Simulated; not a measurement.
# Sr2Ni2O4, a composed functional: a self-consistent calculation at fixed positions

Program: an electronic-structure code (development build), plane waves with its own PAW datasets. The cell matches entry 2002309 of the Crystallography Open Database, at 1.004 times its volume per atom.

## Input

Lengths are in Å, energies in eV and positions fractional. Keys for the starting density, mixing and convergence are left out.

```yaml
crystal:
  lattice:
    - [3.585142, 0.0, 0.0]
    - [1.792571, -8.190463, 0.0]
    - [0.0, 0.0, -3.919529]
  atoms:
    - { symbol: Sr, position: [0.331, 0.338, 0.75] }
    - { symbol: Sr, position: [0.669, 0.662, 0.25] }
    - { symbol: Ni, position: [0.061, 0.878, 0.75] }
    - { symbol: Ni, position: [0.939, 0.122, 0.25] }
    - { symbol: O, position: [0.945, 0.11, 0.75] }
    - { symbol: O, position: [0.055, 0.89, 0.25] }
    - { symbol: O, position: [0.181, 0.638, 0.75] }
    - { symbol: O, position: [0.819, 0.362, 0.25] }
kpoints:
  mp_grid: { grid: [5, 3, 5], shift: [0.0, 0.0, 0.5] }
magnetization:
  spin_polarized: false
scf:
  occupations: { method: fermi_dirac }
  lower_state_search: "off"
hamiltonian:
  pseudopotentials: { kind: paw }
  xc: { exchange: { b88: 0.31, slater: 0.69 }, correlation: lyp }
basis:
  ecutwfc: 420
```

## Result

- Free energy: -20673.2116 eV per cell, -2584.1515 eV per atom (its zero depends on the PAW datasets)
- Energy extrapolated to zero smearing: -20673.1022 eV per cell
- Valence electrons: 80
- k-points at the start of the run: 24
- Spin: not polarised

Electrons near each atom are the smooth valence density's integral over a sphere (radii in Å: Sr 1.40, Ni 1.38, O 0.95). The spheres may overlap, only waves up to 11 Å⁻¹ are summed, and the values aren't ionic charges.

| Atom | Electrons |
|---|---|
| Sr 1 | 8.14 |
| Sr 2 | 8.14 |
| Ni 3 | 18.05 |
| Ni 4 | 18.05 |
| O 5 | 5.62 |
| O 6 | 5.62 |
| O 7 | 5.59 |
| O 8 | 5.59 |

Long-wave Fourier components of the smooth valence density, as its integral over the cell times exp(-iG·r), in electrons:

| h k l | d, Å | Re | Im |
|---|---|---|---|
| 0 1 0 | 8.191 | 16.9 | 0.00 |
| 0 2 0 | 4.095 | -4.29 | 0.00 |
| 0 1 1 | 3.535 | -12.0 | 0.00 |
| 0 1 -1 | 3.535 | 12.0 | 0.00 |
| 1 0 0 | 3.502 | 34.5 | 0.00 |
| 1 1 0 | 3.502 | 34.5 | 0.00 |
| 1 2 0 | 2.997 | 16.0 | 0.00 |
| 1 -1 0 | 2.997 | 16.0 | 0.00 |
| 0 2 1 | 2.832 | -17.0 | 0.00 |
| 0 2 -1 | 2.832 | 17.0 | 0.00 |
| 0 3 0 | 2.730 | -5.74 | 0.00 |
| 1 0 1 | 2.612 | 20.8 | 0.00 |
| 1 0 -1 | 2.612 | -20.8 | 0.00 |
| 1 1 1 | 2.612 | -20.8 | 0.00 |

This state isn't known to be the ground state.
